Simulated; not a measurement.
# Al2H5B, a composed functional: a self-consistent calculation at fixed positions

Program: an electronic-structure code (development build), plane waves with its own PAW datasets. The cell is a crystal's, with a point defect. It was generated, and needn't be a real material.

## Input

Lengths are in Å, energies in eV and positions fractional. Keys for the starting density, mixing and convergence are left out.

```yaml
crystal:
  lattice:
    - [2.202214, 3.792994, 0.02219]
    - [-2.236771, 3.812946, -0.039244]
    - [0.065936, -2.544035, 3.911775]
  atoms:
    - { symbol: Al, position: [0.015559, 0.984566, 0.994802] }
    - { symbol: Al, position: [0.485252, 0.50107, 0.486822] }
    - { symbol: H, position: [0.880019, 0.624746, 0.742677] }
    - { symbol: H, position: [0.249591, 0.890889, 0.759925] }
    - { symbol: B, position: [0.607323, 0.254604, 0.758802] }
    - { symbol: H, position: [0.091829, 0.416738, 0.268246] }
    - { symbol: H, position: [0.704759, 0.132105, 0.246802] }
    - { symbol: H, position: [0.402526, 0.74181, 0.274198] }
kpoints:
  mp_grid: { grid: [5, 5, 5], shift: [0.0, 0.0, 0.5] }
magnetization:
  spin_polarized: false
scf:
  occupations: { method: fermi_dirac }
  lower_state_search: "off"
hamiltonian:
  pseudopotentials: { kind: paw }
  xc: { exchange: rpbe, correlation: pbe }
basis:
  ecutwfc: 420
```

## Result

- Free energy: -1310.8423 eV per cell, -163.8553 eV per atom (its zero depends on the PAW datasets)
- Energy extrapolated to zero smearing: -1310.8206 eV per cell
- Valence electrons: 14
- k-points at the start of the run: 63
- Spin: not polarised

Electrons near each atom are the smooth valence density's integral over a sphere (radii in Å: Al 1.40, H 0.66, B 1.15). The spheres may overlap, only waves up to 11 Å⁻¹ are summed, and the values aren't ionic charges.

| Atom | Electrons |
|---|---|
| Al 1 | 2.89 |
| Al 2 | 3.12 |
| H 3 | 0.73 |
| H 4 | 0.75 |
| B 5 | 2.78 |
| H 6 | 0.72 |
| H 7 | 0.73 |
| H 8 | 0.75 |

Long-wave Fourier components of the smooth valence density, as its integral over the cell times exp(-iG·r), in electrons:

| h k l | d, Å | Re | Im |
|---|---|---|---|
| 0 0 1 | 3.905 | -0.10 | 1.14 |
| 1 0 0 | 3.654 | -0.97 | 0.67 |
| 0 1 0 | 3.628 | -0.23 | -0.88 |
| 1 1 -1 | 3.622 | 0.73 | -0.78 |
| 0 1 -1 | 3.255 | 1.28 | -0.39 |
| 1 1 0 | 3.183 | 2.15 | 0.83 |
| 1 0 -1 | 3.167 | 2.04 | 0.48 |
| 1 0 1 | 2.349 | -0.34 | 0.23 |
| 1 1 -2 | 2.325 | -0.51 | -0.33 |
| 0 1 1 | 2.302 | 0.14 | 0.13 |
| 1 -1 0 | 2.219 | -1.89 | -0.16 |
| 1 2 -1 | 2.210 | -1.83 | 0.03 |
| 2 1 -1 | 2.193 | -1.35 | 0.12 |
| 0 1 -2 | 2.025 | 0.21 | -0.46 |

This state isn't known to be the ground state.
